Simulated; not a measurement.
# Dy2B4C3, PBE: a self-consistent calculation at fixed positions

Program: an electronic-structure code (development build), plane waves with its own PAW datasets. The cell is a crystal's, with a point defect. It was generated, and needn't be a real material.

## Input

Lengths are in Å, energies in eV and positions fractional. Keys for the starting density, mixing and convergence are left out.

```yaml
crystal:
  lattice:
    - [5.327065, 0.050097, 0.025748]
    - [0.050097, 5.219261, 0.031468]
    - [0.01714, 0.020948, 3.534552]
  atoms:
    - { symbol: Dy, position: [0.996512, 0.008813, 0.006403] }
    - { symbol: Dy, position: [0.503552, 0.493716, 0.002272] }
    - { symbol: B, position: [0.341256, 0.847736, 0.479622] }
    - { symbol: B, position: [0.14707, 0.355298, 0.496301] }
    - { symbol: B, position: [0.628995, 0.128041, 0.49415] }
    - { symbol: B, position: [0.87294, 0.648798, 0.491158] }
    - { symbol: C, position: [0.167099, 0.665271, 0.52251] }
    - { symbol: C, position: [0.356564, 0.174674, 0.52652] }
    - { symbol: C, position: [0.848641, 0.335902, 0.527528] }
kpoints:
  mp_grid: { grid: [4, 4, 5], shift: [0.0, 0.0, 0.5] }
magnetization:
  spin_polarized: false
scf:
  occupations: { method: fermi_dirac }
  lower_state_search: "off"
hamiltonian:
  pseudopotentials: { kind: paw }
  xc: pbe
basis:
  ecutwfc: 420
```

## Result

- Free energy: -22580.4084 eV per cell, -2508.9343 eV per atom (its zero depends on the PAW datasets)
- Energy extrapolated to zero smearing: -22579.7256 eV per cell
- Valence electrons: 64
- k-points at the start of the run: 42
- Spin: not polarised

Electrons near each atom are the smooth valence density's integral over a sphere (radii in Å: Dy 1.40, B 1.15, C 1.06). The spheres may overlap, only waves up to 11 Å⁻¹ are summed, and the values aren't ionic charges.

| Atom | Electrons |
|---|---|
| Dy 1 | 18.10 |
| Dy 2 | 18.08 |
| B 3 | 3.61 |
| B 4 | 3.94 |
| B 5 | 3.43 |
| B 6 | 3.19 |
| C 7 | 4.50 |
| C 8 | 4.42 |
| C 9 | 4.18 |

Long-wave Fourier components of the smooth valence density, as its integral over the cell times exp(-iG·r), in electrons:

| h k l | d, Å | Re | Im |
|---|---|---|---|
| 1 0 0 | 5.326 | 1.73 | -2.53 |
| 0 1 0 | 5.218 | -1.79 | -4.31 |
| 1 1 0 | 3.763 | 26.1 | 0.62 |
| 1 -1 0 | 3.693 | 21.5 | -2.24 |
| 0 0 1 | 3.534 | 13.3 | 0.11 |
| 1 0 1 | 2.958 | -0.94 | 2.80 |
| 0 1 1 | 2.942 | 1.75 | 0.11 |
| 1 0 -1 | 2.932 | -1.37 | 2.96 |
| 0 1 -1 | 2.910 | 0.64 | 1.31 |
| 2 0 0 | 2.663 | 19.8 | 2.14 |
| 0 2 0 | 2.609 | 18.2 | -2.00 |
| 1 1 1 | 2.596 | 24.3 | -1.39 |
| 1 1 -1 | 2.557 | 24.1 | -0.12 |
| 1 -1 -1 | 2.555 | 26.7 | 2.74 |

This state isn't known to be the ground state.
